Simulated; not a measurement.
# N2C4H4, PBE: a self-consistent calculation at fixed positions

Program: an electronic-structure code (development build), plane waves with its own PAW datasets. The system is an isolated atom, molecule or cluster in a periodic box.

## Input

Lengths are in Å, energies in eV and positions fractional. Keys for the starting density, mixing and convergence are left out.

```yaml
crystal:
  lattice:
    - [14.134207, 0.0, 0.0]
    - [0.0, 12.82878, 0.0]
    - [0.0, 0.0, 14.147959]
  atoms:
    - { symbol: "N", position: [0.555368393, 0.581216802, 0.594413604] }
    - { symbol: C, position: [0.574889771, 0.560262035, 0.509526611] }
    - { symbol: C, position: [0.508389643, 0.500493955, 0.440071267] }
    - { symbol: C, position: [0.435635739, 0.45069175, 0.49041013] }
    - { symbol: C, position: [0.423288947, 0.471085133, 0.584440851] }
    - { symbol: "N", position: [0.479046201, 0.538104087, 0.636888662] }
    - { symbol: H, position: [0.636535379, 0.599550063, 0.468177129] }
    - { symbol: H, position: [0.533362259, 0.489463277, 0.363111338] }
    - { symbol: H, position: [0.391306153, 0.400449937, 0.453514535] }
    - { symbol: H, position: [0.363464621, 0.427931086, 0.618822657] }
kpoints:
  mp_grid: { grid: [1, 1, 1], shift: [0.0, 0.0, 0.0] }
magnetization:
  spin_polarized: false
scf:
  occupations: { method: fixed }
  lower_state_search: "off"
hamiltonian:
  pseudopotentials: { kind: paw }
  xc: pbe
basis:
  ecutwfc: 420
```

## Result

- Free energy: -1832.7331 eV per cell, -183.2733 eV per atom (its zero depends on the PAW datasets)
- Valence electrons: 30
- k-points at the start of the run: 1
- Spin: not polarised

Electrons near each atom are the smooth valence density's integral over a sphere (radii in Å: N 1.02, C 1.06, H 0.66). The spheres may overlap, only waves up to 11 Å⁻¹ are summed, and the values aren't ionic charges.

| Atom | Electrons |
|---|---|
| N 1 | 5.58 |
| C 2 | 4.73 |
| C 3 | 4.33 |
| C 4 | 4.77 |
| C 5 | 4.74 |
| N 6 | 5.35 |
| H 7 | 0.79 |
| H 8 | 0.79 |
| H 9 | 0.94 |
| H 10 | 0.83 |

Long-wave Fourier components of the smooth valence density, as its integral over the cell times exp(-iG·r), in electrons:

| h k l | d, Å | Re | Im |
|---|---|---|---|
| 0 0 1 | 14.148 | -25.2 | 6.69 |
| 1 0 0 | 14.134 | -26.9 | -0.68 |
| 0 1 0 | 12.829 | -27.4 | 2.79 |
| 1 0 1 | 9.999 | 23.3 | -5.66 |
| 1 0 -1 | 9.999 | 21.6 | 6.41 |
| 0 1 1 | 9.504 | 21.0 | -8.11 |
| 0 1 -1 | 9.504 | 24.9 | 3.93 |
| 1 1 0 | 9.499 | 21.6 | -1.79 |
| 1 -1 0 | 9.499 | 27.7 | 3.49 |
| 1 1 1 | 7.887 | -16.8 | 6.29 |
| 1 1 -1 | 7.887 | -18.8 | -3.45 |
| 1 -1 1 | 7.887 | -26.1 | 3.49 |
| 1 -1 -1 | 7.887 | -20.5 | -8.47 |
| 0 0 2 | 7.074 | 13.9 | -8.81 |

This state isn't known to be the ground state.
